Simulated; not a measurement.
# CrF6Na2Be, r2SCAN: a self-consistent calculation at fixed positions

Program: an electronic-structure code (development build), plane waves with its own PAW datasets. The cell is a known structure type with other elements put in, at an estimated volume. It was generated, and needn't be a real material.

## Input

Lengths are in Å, energies in eV and positions fractional. Keys for the starting density, mixing and convergence are left out.

```yaml
crystal:
  lattice:
    - [0.0, 3.710932, 3.710932]
    - [3.710932, 0.0, 3.710932]
    - [3.710932, 3.710932, 0.0]
  atoms:
    - { symbol: Cr, position: [0.0, 0.0, 0.0] }
    - { symbol: F, position: [0.7707, 0.2293, 0.2293] }
    - { symbol: F, position: [0.2293, 0.7707, 0.2293] }
    - { symbol: F, position: [0.2293, 0.7707, 0.7707] }
    - { symbol: F, position: [0.7707, 0.2293, 0.7707] }
    - { symbol: F, position: [0.2293, 0.2293, 0.7707] }
    - { symbol: F, position: [0.7707, 0.7707, 0.2293] }
    - { symbol: Na, position: [0.25, 0.25, 0.25] }
    - { symbol: Na, position: [0.75, 0.75, 0.75] }
    - { symbol: Be, position: [0.5, 0.5, 0.5] }
kpoints:
  mp_grid: { grid: [4, 4, 4], shift: [0.0, 0.0, 0.0] }
magnetization:
  spin_polarized: false
scf:
  occupations: { method: fermi_dirac, width: 0.1093 }
  lower_state_search: "off"
hamiltonian:
  pseudopotentials: { kind: paw }
  xc: r2scan
basis:
  ecutwfc: 500
```

## Result

- Free energy: -11314.1010 eV per cell, -1131.4101 eV per atom (its zero depends on the PAW datasets)
- Energy extrapolated to zero smearing: -11313.8972 eV per cell
- Valence electrons: 76
- k-points at the start of the run: 8
- Spin: not polarised

Electrons near each atom are the smooth valence density's integral over a sphere (radii in Å: Cr 1.40, F 0.96, Na 1.40, Be 1.31). The spheres may overlap, only waves up to 11 Å⁻¹ are summed, and the values aren't ionic charges.

| Atom | Electrons |
|---|---|
| Cr 1 | 18.13 |
| F 2 | 6.87 |
| F 3 | 6.87 |
| F 4 | 6.87 |
| F 5 | 6.87 |
| F 6 | 6.87 |
| F 7 | 6.87 |
| Na 8 | 8.25 |
| Na 9 | 8.25 |
| Be 10 | 1.56 |

Long-wave Fourier components of the smooth valence density, as its integral over the cell times exp(-iG·r), in electrons:

| h k l | d, Å | Re | Im |
|---|---|---|---|
| 0 0 1 | 4.285 | 15.3 | 0.00 |
| 0 1 0 | 4.285 | 15.3 | 0.00 |
| 1 0 0 | 4.285 | 15.3 | 0.00 |
| 1 1 1 | 4.285 | 15.3 | 0.00 |
| 0 1 1 | 3.711 | 9.23 | 0.00 |
| 1 0 1 | 3.711 | 9.23 | 0.00 |
| 1 1 0 | 3.711 | 9.23 | 0.00 |
| 0 1 -1 | 2.624 | 11.8 | 0.00 |
| 1 0 -1 | 2.624 | 11.8 | 0.00 |
| 1 1 2 | 2.624 | 11.8 | 0.00 |
| 1 2 1 | 2.624 | 11.8 | 0.00 |
| 1 -1 0 | 2.624 | 11.8 | 0.00 |
| 2 1 1 | 2.624 | 11.8 | 0.00 |
| 0 1 2 | 2.238 | 6.46 | 0.00 |

This state isn't known to be the ground state.
